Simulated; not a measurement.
# Zn2SrSb2, r2SCAN: a self-consistent calculation at fixed positions

Program: an electronic-structure code (development build), plane waves with its own PAW datasets. The cell matches entry 7221361 of the Crystallography Open Database, at 1.007 times its volume per atom.

## Input

Lengths are in Å, energies in eV and positions fractional. Keys for the starting density, mixing and convergence are left out.

```yaml
crystal:
  lattice:
    - [2.255527, 3.906684, 0.0]
    - [-2.255527, 3.906684, 0.0]
    - [0.0, 0.0, 7.734955]
  atoms:
    - { symbol: Zn, position: [0.3333, 0.3334, 0.6311] }
    - { symbol: Zn, position: [0.6667, 0.6666, 0.3689] }
    - { symbol: Sr, position: [0.0, 0.0, 0.0] }
    - { symbol: Sb, position: [0.3333, 0.3334, 0.2688] }
    - { symbol: Sb, position: [0.6667, 0.6666, 0.7312] }
kpoints:
  mp_grid: { grid: [5, 5, 3], shift: [0.0, 0.0, 0.0] }
magnetization:
  spin_polarized: false
scf:
  occupations: { method: methfessel_paxton, width: 0.0392 }
  lower_state_search: "off"
hamiltonian:
  pseudopotentials: { kind: paw }
  xc: r2scan
basis:
  ecutwfc: 500
```

## Result

- Free energy: -23207.6888 eV per cell, -4641.5378 eV per atom (its zero depends on the PAW datasets)
- Energy extrapolated to zero smearing: -23207.6887 eV per cell
- Valence electrons: 64
- k-points at the start of the run: 24
- Spin: not polarised

Electrons near each atom are the smooth valence density's integral over a sphere (radii in Å: Zn 1.40, Sr 1.40, Sb 1.40). The spheres may overlap, only waves up to 11 Å⁻¹ are summed, and the values aren't ionic charges.

| Atom | Electrons |
|---|---|
| Zn 1 | 11.14 |
| Zn 2 | 11.14 |
| Sr 3 | 8.02 |
| Sb 4 | 13.28 |
| Sb 5 | 13.28 |

Long-wave Fourier components of the smooth valence density, as its integral over the cell times exp(-iG·r), in electrons:

| h k l | d, Å | Re | Im |
|---|---|---|---|
| 0 0 1 | 7.735 | -9.93 | 0.00 |
| 0 1 0 | 3.907 | -14.4 | 0.00 |
| 1 0 0 | 3.907 | -14.4 | 0.00 |
| 1 1 0 | 3.907 | -14.4 | 0.00 |
| 0 0 2 | 3.868 | -16.4 | 0.00 |
| 0 1 1 | 3.487 | 7.00 | 0.00 |
| 0 1 -1 | 3.487 | 18.4 | 0.00 |
| 1 0 1 | 3.487 | 6.99 | 0.00 |
| 1 0 -1 | 3.487 | 18.4 | 0.00 |
| 1 1 1 | 3.487 | 18.4 | 0.00 |
| 1 1 -1 | 3.487 | 6.99 | 0.00 |
| 0 1 2 | 2.748 | 2.25 | 0.00 |
| 0 1 -2 | 2.748 | 23.3 | 0.00 |
| 1 0 2 | 2.748 | 2.24 | 0.00 |

This state isn't known to be the ground state.
